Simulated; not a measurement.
# Tl3, r2SCAN: a self-consistent calculation at fixed positions

Program: an electronic-structure code (development build), plane waves with its own PAW datasets. The cell is a crystal's, with a point defect. It was generated, and needn't be a real material.

## Input

Lengths are in Å, energies in eV and positions fractional. Keys for the starting density, mixing and convergence are left out.

```yaml
crystal:
  lattice:
    - [4.369832, 0.069034, 0.031842]
    - [0.069034, 4.724447, 0.107067]
    - [0.031842, 0.107067, 4.463777]
  atoms:
    - { symbol: Tl, position: [0.974339, 0.500641, 0.486438] }
    - { symbol: Tl, position: [0.525546, 0.002234, 0.500987] }
    - { symbol: Tl, position: [0.461802, 0.5195, 0.00877] }
kpoints:
  mp_grid: { grid: [4, 4, 4], shift: [0.5, 0.0, 0.5] }
magnetization:
  spin_polarized: false
scf:
  occupations: { method: fermi_dirac }
  lower_state_search: "off"
hamiltonian:
  pseudopotentials: { kind: paw }
  xc: r2scan
basis:
  ecutwfc: 500
```

## Result

- Free energy: -34375.1496 eV per cell, -11458.3832 eV per atom (its zero depends on the PAW datasets)
- Energy extrapolated to zero smearing: -34375.1143 eV per cell
- Valence electrons: 39
- k-points at the start of the run: 32
- Spin: not polarised

Electrons near each atom are the smooth valence density's integral over a sphere (radii in Å: Tl 1.40). The spheres may overlap, only waves up to 11 Å⁻¹ are summed, and the values aren't ionic charges.

| Atom | Electrons |
|---|---|
| Tl 1 | 11.33 |
| Tl 2 | 11.29 |
| Tl 3 | 11.32 |

Long-wave Fourier components of the smooth valence density, as its integral over the cell times exp(-iG·r), in electrons:

| h k l | d, Å | Re | Im |
|---|---|---|---|
| 0 1 0 | 4.719 | -9.75 | 1.10 |
| 0 0 1 | 4.460 | -9.46 | -1.26 |
| 1 0 0 | 4.368 | -9.09 | 0.77 |
| 0 1 1 | 3.319 | -7.55 | 2.13 |
| 1 1 0 | 3.254 | -7.34 | 1.00 |
| 0 1 -1 | 3.169 | -7.31 | -0.10 |
| 1 -1 0 | 3.159 | -7.57 | 2.45 |
| 1 0 1 | 3.142 | -6.97 | -4.29 |
| 1 0 -1 | 3.100 | -6.86 | -3.72 |
| 1 1 1 | 2.683 | 17.9 | 0.74 |
| 1 -1 -1 | 2.604 | 16.9 | 2.02 |
| 1 1 -1 | 2.578 | 17.1 | 0.43 |
| 1 -1 1 | 2.552 | 16.5 | 2.26 |
| 0 2 0 | 2.359 | 15.0 | -1.42 |

This state isn't known to be the ground state.
